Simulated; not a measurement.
# TbPd2Si2, PBE: a self-consistent calculation at fixed positions

Program: an electronic-structure code (development build), plane waves with its own PAW datasets. The cell is a known structure type with other elements put in, then strained and with its atoms displaced. It was generated, and needn't be a real material.

## Input

Lengths are in Å, energies in eV and positions fractional. Keys for the starting density, mixing and convergence are left out.

```yaml
crystal:
  lattice:
    - [0.047026, 4.098282, 0.042608]
    - [4.084496, 0.047026, 0.039415]
    - [2.018178, 2.021216, -4.939288]
  atoms:
    - { symbol: Tb, position: [0.071046, 0.998376, 0.952733] }
    - { symbol: Pd, position: [0.72768, 0.243842, 0.508964] }
    - { symbol: Pd, position: [0.161816, 0.740752, 0.52911] }
    - { symbol: Si, position: [0.440864, 0.375381, 0.18732] }
    - { symbol: Si, position: [0.611773, 0.630503, 0.77507] }
kpoints:
  mp_grid: { grid: [5, 5, 4], shift: [0.5, 0.0, 0.0] }
magnetization:
  spin_polarized: false
scf:
  occupations: { method: fermi_dirac }
  lower_state_search: "off"
hamiltonian:
  pseudopotentials: { kind: paw }
  xc: pbe
basis:
  ecutwfc: 420
```

## Result

- Free energy: -25158.8985 eV per cell, -5031.7797 eV per atom (its zero depends on the PAW datasets)
- Energy extrapolated to zero smearing: -25158.4778 eV per cell
- Valence electrons: 63
- k-points at the start of the run: 51
- Spin: not polarised

Electrons near each atom are the smooth valence density's integral over a sphere (radii in Å: Tb 1.40, Pd 1.40, Si 1.40). The spheres may overlap, only waves up to 11 Å⁻¹ are summed, and the values aren't ionic charges.

| Atom | Electrons |
|---|---|
| Tb 1 | 16.97 |
| Pd 2 | 17.56 |
| Pd 3 | 17.62 |
| Si 4 | 3.69 |
| Si 5 | 4.29 |

Long-wave Fourier components of the smooth valence density, as its integral over the cell times exp(-iG·r), in electrons:

| h k l | d, Å | Re | Im |
|---|---|---|---|
| 0 0 1 | 4.979 | -13.9 | 8.35 |
| 1 0 0 | 3.816 | 14.4 | -3.47 |
| 0 1 0 | 3.803 | 10.8 | 0.19 |
| 1 0 1 | 3.762 | 6.95 | -2.79 |
| 0 1 1 | 3.753 | 8.23 | 3.89 |
| 1 1 1 | 2.925 | -8.37 | -7.92 |
| 1 -1 0 | 2.860 | -9.15 | -11.7 |
| 1 0 -1 | 2.605 | 2.90 | -9.57 |
| 0 1 -1 | 2.600 | 11.9 | -2.74 |
| 1 1 0 | 2.554 | 27.6 | 3.25 |
| 1 0 2 | 2.554 | 12.1 | 1.65 |
| 0 1 2 | 2.552 | 10.8 | 5.33 |
| 1 1 2 | 2.492 | 29.4 | 4.66 |
| 0 0 2 | 2.489 | 26.2 | 0.71 |

This state isn't known to be the ground state.
